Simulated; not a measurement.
# Pa, a composed functional: a self-consistent calculation at fixed positions

Program: an electronic-structure code (development build), plane waves with its own PAW datasets. The cell matches entry 1537782 of the Crystallography Open Database, at 0.981 times its volume per atom.

## Input

Lengths are in Å, energies in eV and positions fractional. Keys for the starting density, mixing and convergence are left out.

```yaml
crystal:
  lattice:
    - [-1.957181, 1.957181, 1.611445]
    - [1.957181, -1.957181, 1.611445]
    - [1.957181, 1.957181, -1.611445]
  atoms:
    - { symbol: Pa, position: [0.0, 0.0, 0.0] }
kpoints:
  mp_grid: { grid: [7, 7, 6], shift: [0.0, 0.0, 0.0] }
magnetization:
  spin_polarized: false
scf:
  occupations: { method: methfessel_paxton, width: 0.014 }
  lower_state_search: "off"
hamiltonian:
  pseudopotentials: { kind: paw }
  xc: { exchange: { rpw86: 0.35, rpbe: 0.65 }, correlation: pbesol }
basis:
  ecutwfc: 420
```

## Result

- Free energy: -13712.2940 eV per cell, -13712.2940 eV per atom (its zero depends on the PAW datasets)
- Energy extrapolated to zero smearing: -13712.2940 eV per cell
- Valence electrons: 13
- k-points at the start of the run: 88
- Spin: not polarised

Electrons near each atom are the smooth valence density's integral over a sphere (radii in Å: Pa 1.40). The spheres may overlap, only waves up to 11 Å⁻¹ are summed, and the values aren't ionic charges.

| Atom | Electrons |
|---|---|
| Pa 1 | 10.05 |

Long-wave Fourier components of the smooth valence density, as its integral over the cell times exp(-iG·r), in electrons:

| h k l | d, Å | Re | Im |
|---|---|---|---|
| 1 -1 0 | 2.768 | 3.99 | 0.00 |
| 0 0 1 | 2.768 | 3.97 | 0.00 |
| 1 0 -1 | 2.488 | 3.08 | 0.00 |
| 0 1 0 | 2.488 | 3.09 | 0.00 |
| 0 1 -1 | 2.488 | 3.08 | 0.00 |
| 1 0 0 | 2.488 | 3.09 | 0.00 |
| 1 -1 1 | 1.957 | 1.44 | 0.00 |
| 1 -1 -1 | 1.957 | 1.44 | 0.00 |
| 1 1 -1 | 1.611 | 0.55 | 0.00 |
| 0 1 1 | 1.538 | 0.34 | 0.00 |
| 0 1 -2 | 1.538 | 0.34 | 0.00 |
| 1 0 1 | 1.538 | 0.34 | 0.00 |
| 1 0 -2 | 1.538 | 0.34 | 0.00 |
| 1 -2 0 | 1.538 | 0.33 | 0.00 |

This state isn't known to be the ground state.
